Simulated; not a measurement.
# CdBiSe2, r2SCAN: a self-consistent calculation at fixed positions

Program: an electronic-structure code (development build), plane waves with its own PAW datasets. The cell is a known structure type with other elements put in, then strained and with its atoms displaced. It was generated, and needn't be a real material.

## Input

Lengths are in Å, energies in eV and positions fractional. Keys for the starting density, mixing and convergence are left out.

```yaml
crystal:
  lattice:
    - [1.938859, 3.365941, 0.00452]
    - [-1.943757, 3.368769, 0.010593]
    - [-0.011346, 0.016301, 7.196921]
  atoms:
    - { symbol: Cd, position: [0.985822, 0.045276, 0.004608] }
    - { symbol: Bi, position: [0.008152, 0.027736, 0.49148] }
    - { symbol: Se, position: [0.32866, 0.344037, 0.241118] }
    - { symbol: Se, position: [0.660675, 0.666012, 0.757915] }
kpoints:
  mp_grid: { grid: [5, 5, 3], shift: [0.5, 0.0, 0.5] }
magnetization:
  spin_polarized: false
scf:
  occupations: { method: fermi_dirac }
  lower_state_search: "off"
hamiltonian:
  pseudopotentials: { kind: paw }
  xc: r2scan
basis:
  ecutwfc: 500
```

## Result

- Free energy: -31636.4561 eV per cell, -7909.1140 eV per atom (its zero depends on the PAW datasets)
- Energy extrapolated to zero smearing: -31636.4329 eV per cell
- Valence electrons: 67
- k-points at the start of the run: 38
- Spin: not polarised

Electrons near each atom are the smooth valence density's integral over a sphere (radii in Å: Cd 1.40, Bi 1.40, Se 1.40). The spheres may overlap, only waves up to 11 Å⁻¹ are summed, and the values aren't ionic charges.

| Atom | Electrons |
|---|---|
| Cd 1 | 18.68 |
| Bi 2 | 12.71 |
| Se 3 | 15.12 |
| Se 4 | 15.06 |

Long-wave Fourier components of the smooth valence density, as its integral over the cell times exp(-iG·r), in electrons:

| h k l | d, Å | Re | Im |
|---|---|---|---|
| 0 0 1 | 7.197 | 6.92 | -1.20 |
| 0 0 2 | 3.598 | 0.07 | -0.02 |
| 1 1 0 | 3.367 | 11.8 | -4.76 |
| 0 1 0 | 3.366 | 10.1 | -5.16 |
| 1 0 0 | 3.362 | 11.3 | 0.45 |
| 1 1 1 | 3.055 | 24.4 | -1.57 |
| 0 1 1 | 3.055 | -14.3 | -2.71 |
| 1 0 -1 | 3.046 | 24.0 | 2.99 |
| 1 0 1 | 3.045 | -14.0 | 0.07 |
| 1 1 -1 | 3.045 | -14.3 | -0.06 |
| 0 1 -1 | 3.043 | 23.4 | -2.26 |
| 1 1 2 | 2.464 | 27.8 | -3.57 |
| 0 1 2 | 2.464 | 25.4 | -4.51 |
| 1 0 -2 | 2.457 | 28.6 | 1.04 |

This state isn't known to be the ground state.
